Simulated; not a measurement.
# Co2VGa, PBE +U with spin-orbit coupling: a self-consistent calculation at fixed positions

Program: an electronic-structure code (development build), plane waves with its own PAW datasets. The cell is strained, with displaced atoms. It was generated, and needn't be a real material.

## Input

Lengths are in Å, energies in eV and positions fractional. Keys for the starting density, mixing and convergence are left out.

```yaml
crystal:
  lattice:
    - [-0.048846, 2.903595, 2.991074]
    - [2.915389, -0.023547, 2.965774]
    - [2.895528, 2.858435, -0.003686]
  atoms:
    - { symbol: Co, position: [0.269381, 0.241314, 0.258446], spin: 3, spin_axis: [0.90748, -0.02832, -0.41913] }
    - { symbol: Co, position: [0.708993, 0.785825, 0.754057], spin: 3, spin_axis: [0.90748, -0.02832, -0.41913] }
    - { symbol: V, position: [0.635487, 0.448238, 0.453549], spin: 2, spin_axis: [0.90748, -0.02832, -0.41913] }
    - { symbol: Ga, position: [0.083539, 0.966217, 0.9457] }
kpoints:
  mp_grid: { grid: [5, 5, 5], shift: [0.5, 0.5, 0.0] }
magnetization:
  noncollinear: true
  spin_orbit: true
scf:
  occupations: { method: fermi_dirac }
hamiltonian:
  pseudopotentials: { kind: paw_fr }
  xc: pbe
  hubbard:
    projectors: all-electron-ortho-atomic
    sites:
      - { species: Co, l: d, u_eff: 1.72 }
      - { species: V, l: d, u_eff: 1.39 }
basis:
  ecutwfc: 420
```

## Result

- Free energy: -16944.4148 eV per cell, -4236.1037 eV per atom (its zero depends on the PAW datasets)
- Energy extrapolated to zero smearing: -16944.3876 eV per cell
- Valence electrons: 60
- k-points at the start of the run: 125
- Spin: spinor wavefunctions
- Total spin moment of the cell: about (1.1, 1.5, -0.7) μB

Electrons near each atom are the smooth valence density's integral over a sphere (radii in Å: Co 1.39, V 1.40, Ga 1.40). The spheres may overlap, only waves up to 11 Å⁻¹ are summed, and the values aren't ionic charges. The spin moments are the program's own, under a smooth weight round each atom that overlaps its neighbours', so an atom can show some of a neighbour's spin and they needn't add up to the total.

| Atom | Electrons | Spin moment (x, y, z), μB |
|---|---|---|
| Co 1 | 17.03 | 0.55, 0.72, -0.35 |
| Co 2 | 17.11 | 0.57, 0.75, -0.36 |
| V 3 | 12.51 | 0.03, 0.04, -0.02 |
| Ga 4 | 12.61 | 0.01, 0.01, 0.00 |

Eigenvalues of the Hubbard occupation matrices (spin and orbital together):

- Co 1 3d: 0.46 0.51 0.80 0.84 0.85 0.85 0.87 0.88 0.93 0.94
- Co 2 3d: 0.47 0.50 0.81 0.81 0.85 0.86 0.86 0.90 0.94 0.94
- V 3 3d: 0.26 0.27 0.28 0.30 0.42 0.45 0.45 0.47 0.48 0.52

Long-wave Fourier components of the smooth valence density, as the integral over the cell of the density times exp(-iG·r), in electrons:

| h k l | d, Å | Re | Im |
|---|---|---|---|
| 1 0 0 | 3.434 | -2.63 | 1.64 |
| 0 1 0 | 3.395 | 4.66 | -1.18 |
| 0 0 1 | 3.363 | 0.12 | 0.66 |
| 1 1 1 | 3.358 | 2.62 | 2.27 |
| 1 1 0 | 2.980 | -9.40 | -6.58 |
| 0 1 1 | 2.929 | -10.3 | 12.6 |
| 1 0 1 | 2.892 | -8.67 | -6.68 |
| 1 0 -1 | 2.099 | 26.6 | -8.77 |
| 2 1 1 | 2.083 | 28.1 | -8.39 |
| 1 -1 0 | 2.083 | 26.0 | -7.36 |
| 1 2 1 | 2.079 | 32.3 | -0.55 |
| 0 1 -1 | 2.068 | 32.3 | -1.61 |
| 1 1 2 | 2.034 | 31.5 | 1.01 |
| 2 1 0 | 1.802 | 7.38 | 0.39 |

This state isn't known to be the ground state.
